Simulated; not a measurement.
# Rh2Ge2Si, r2SCAN: a self-consistent calculation at fixed positions

Program: an electronic-structure code (development build), plane waves with its own PAW datasets. The cell is a known structure type with other elements put in, at an estimated volume. It was generated, and needn't be a real material.

## Input

Lengths are in Å, energies in eV and positions fractional. Keys for the starting density, mixing and convergence are left out.

```yaml
crystal:
  lattice:
    - [0.0, 4.076179, 0.0]
    - [4.076179, 0.0, 0.0]
    - [2.03809, 2.03809, -4.73961]
  atoms:
    - { symbol: Rh, position: [0.75, 0.25, 0.5] }
    - { symbol: Rh, position: [0.25, 0.75, 0.5] }
    - { symbol: Ge, position: [0.38, 0.38, 0.24] }
    - { symbol: Ge, position: [0.62, 0.62, 0.76] }
    - { symbol: Si, position: [0.0, 0.0, 0.0] }
kpoints:
  mp_grid: { grid: [5, 5, 4], shift: [0.0, 0.0, 0.0] }
magnetization:
  spin_polarized: false
scf:
  occupations: { method: fermi_dirac }
  lower_state_search: "off"
hamiltonian:
  pseudopotentials: { kind: paw }
  xc: r2scan
basis:
  ecutwfc: 500
```

## Result

- Free energy: -22075.0222 eV per cell, -4415.0044 eV per atom (its zero depends on the PAW datasets)
- Energy extrapolated to zero smearing: -22074.9774 eV per cell
- Valence electrons: 66
- k-points at the start of the run: 33
- Spin: not polarised

Electrons near each atom are the smooth valence density's integral over a sphere (radii in Å: Rh 1.40, Ge 1.40, Si 1.40). The spheres may overlap, only waves up to 11 Å⁻¹ are summed, and the values aren't ionic charges.

| Atom | Electrons |
|---|---|
| Rh 1 | 16.52 |
| Rh 2 | 16.52 |
| Ge 3 | 13.60 |
| Ge 4 | 13.60 |
| Si 5 | 2.88 |

Long-wave Fourier components of the smooth valence density, as its integral over the cell times exp(-iG·r), in electrons:

| h k l | d, Å | Re | Im |
|---|---|---|---|
| 0 0 1 | 4.740 | -24.2 | 0.00 |
| 0 1 1 | 3.745 | -14.1 | 0.00 |
| 1 0 1 | 3.745 | -14.1 | 0.00 |
| 0 1 0 | 3.745 | -14.1 | 0.00 |
| 1 0 0 | 3.745 | -14.1 | 0.00 |
| 1 1 1 | 2.882 | -1.01 | 0.00 |
| 1 -1 0 | 2.882 | -1.01 | 0.00 |
| 0 1 2 | 2.497 | 11.4 | 0.00 |
| 0 1 -1 | 2.497 | 11.4 | 0.00 |
| 1 0 2 | 2.497 | 11.4 | 0.00 |
| 1 0 -1 | 2.497 | 11.4 | 0.00 |
| 1 1 0 | 2.463 | 19.2 | 0.00 |
| 1 1 2 | 2.463 | 19.2 | 0.00 |
| 1 -1 1 | 2.463 | 19.2 | 0.00 |

This state isn't known to be the ground state.
